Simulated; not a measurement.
# CsZn4As3, r2SCAN: a self-consistent calculation at fixed positions

Program: an electronic-structure code (development build), plane waves with its own PAW datasets. The cell is strained, with displaced atoms. It was generated, and needn't be a real material.

## Input

Lengths are in Å, energies in eV and positions fractional. Keys for the starting density, mixing and convergence are left out.

```yaml
crystal:
  lattice:
    - [4.136971, -0.060889, 0.015315]
    - [-0.060889, 4.093126, 0.011964]
    - [0.038741, 0.030263, 10.382262]
  atoms:
    - { symbol: Cs, position: [0.997692, 0.987777, 0.484127] }
    - { symbol: Zn, position: [0.963129, 0.526708, 0.140561] }
    - { symbol: Zn, position: [0.578662, 0.971458, 0.117724] }
    - { symbol: Zn, position: [0.971133, 0.494408, 0.832835] }
    - { symbol: Zn, position: [0.50873, 0.02013, 0.841125] }
    - { symbol: As, position: [0.489216, 0.517574, 0.298335] }
    - { symbol: As, position: [0.501159, 0.569916, 0.718219] }
    - { symbol: As, position: [0.982325, 0.016928, 0.995716] }
kpoints:
  mp_grid: { grid: [4, 5, 2], shift: [0.0, 0.5, 0.5] }
magnetization:
  spin_polarized: false
scf:
  occupations: { method: fermi_dirac }
  lower_state_search: "off"
hamiltonian:
  pseudopotentials: { kind: paw }
  xc: r2scan
basis:
  ecutwfc: 500
```

## Result

- Free energy: -33583.6035 eV per cell, -4197.9504 eV per atom (its zero depends on the PAW datasets)
- Energy extrapolated to zero smearing: -33583.5875 eV per cell
- Valence electrons: 102
- k-points at the start of the run: 20
- Spin: not polarised

Electrons near each atom are the smooth valence density's integral over a sphere (radii in Å: Cs 1.40, Zn 1.40, As 1.40). The spheres may overlap, only waves up to 11 Å⁻¹ are summed, and the values aren't ionic charges.

| Atom | Electrons |
|---|---|
| Cs 1 | 6.71 |
| Zn 2 | 11.34 |
| Zn 3 | 11.55 |
| Zn 4 | 11.42 |
| Zn 5 | 11.48 |
| As 6 | 14.05 |
| As 7 | 14.37 |
| As 8 | 14.61 |

Long-wave Fourier components of the smooth valence density, as its integral over the cell times exp(-iG·r), in electrons:

| h k l | d, Å | Re | Im |
|---|---|---|---|
| 0 0 1 | 10.382 | 27.1 | 2.92 |
| 0 0 2 | 5.191 | -14.6 | 2.13 |
| 1 0 0 | 4.136 | -6.60 | 9.84 |
| 0 1 0 | 4.092 | -6.24 | 7.32 |
| 1 0 1 | 3.852 | 14.1 | 5.45 |
| 1 0 -1 | 3.832 | 10.2 | 9.13 |
| 0 1 1 | 3.815 | 14.1 | -0.33 |
| 0 1 -1 | 3.799 | 13.9 | -2.67 |
| 0 0 3 | 3.461 | -9.15 | -12.7 |
| 1 0 2 | 3.247 | 34.0 | -1.15 |
| 0 1 2 | 3.223 | 39.9 | -6.25 |
| 1 0 -2 | 3.223 | 24.5 | 2.64 |
| 0 1 -2 | 3.204 | 29.1 | -4.75 |
| 1 -1 0 | 2.953 | 0.81 | 8.16 |

This state isn't known to be the ground state.
